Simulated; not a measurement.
# Tl4Ir2, PBE: a self-consistent calculation at fixed positions

Program: an electronic-structure code (development build), plane waves with its own PAW datasets. The cell is a known structure type with other elements put in, at an estimated volume. It was generated, and needn't be a real material.

## Input

Lengths are in Å, energies in eV and positions fractional. Keys for the starting density, mixing and convergence are left out.

```yaml
crystal:
  lattice:
    - [4.35398441, 0.0, 0.0]
    - [-2.1769927, 3.77066613, 0.0]
    - [0.0, 0.0, 10.6649188]
  atoms:
    - { symbol: Tl, position: [0.0, 0.0, 0.38] }
    - { symbol: Tl, position: [0.0, 0.0, 0.62] }
    - { symbol: Tl, position: [0.6667, 0.3333, 0.023] }
    - { symbol: Tl, position: [0.3333, 0.6667, 0.977] }
    - { symbol: Ir, position: [0.6667, 0.3333, 0.306] }
    - { symbol: Ir, position: [0.3333, 0.6667, 0.694] }
kpoints:
  mp_grid: { grid: [5, 5, 2], shift: [0.0, 0.0, 0.5] }
magnetization:
  spin_polarized: false
scf:
  occupations: { method: fermi_dirac }
  lower_state_search: "off"
hamiltonian:
  pseudopotentials: { kind: paw }
  xc: pbe
basis:
  ecutwfc: 420
```

## Result

- Free energy: -69638.8050 eV per cell, -11606.4675 eV per atom (its zero depends on the PAW datasets)
- Energy extrapolated to zero smearing: -69638.7261 eV per cell
- Valence electrons: 86
- k-points at the start of the run: 15
- Spin: not polarised

Electrons near each atom are the smooth valence density's integral over a sphere (radii in Å: Tl 1.40, Ir 1.40). The spheres may overlap, only waves up to 11 Å⁻¹ are summed, and the values aren't ionic charges.

| Atom | Electrons |
|---|---|
| Tl 1 | 11.54 |
| Tl 2 | 11.54 |
| Tl 3 | 11.57 |
| Tl 4 | 11.57 |
| Ir 5 | 15.80 |
| Ir 6 | 15.80 |

Long-wave Fourier components of the smooth valence density, as its integral over the cell times exp(-iG·r), in electrons:

| h k l | d, Å | Re | Im |
|---|---|---|---|
| 0 0 1 | 10.665 | -4.85 | 0.00 |
| 0 0 2 | 5.332 | -0.61 | 0.00 |
| 0 1 0 | 3.771 | -3.56 | 0.00 |
| 1 0 0 | 3.771 | -3.56 | 0.00 |
| 1 -1 0 | 3.771 | -3.58 | 0.00 |
| 0 1 1 | 3.555 | -36.5 | 0.00 |
| 0 1 -1 | 3.555 | 4.97 | 0.00 |
| 1 0 1 | 3.555 | 4.97 | 0.00 |
| 1 0 -1 | 3.555 | -36.5 | 0.00 |
| 1 -1 1 | 3.555 | -36.5 | 0.00 |
| 1 -1 -1 | 3.555 | 4.96 | 0.00 |
| 0 0 3 | 3.555 | 45.0 | 0.00 |
| 0 1 2 | 3.079 | 9.86 | 0.00 |
| 0 1 -2 | 3.079 | -6.08 | 0.00 |

This state isn't known to be the ground state.
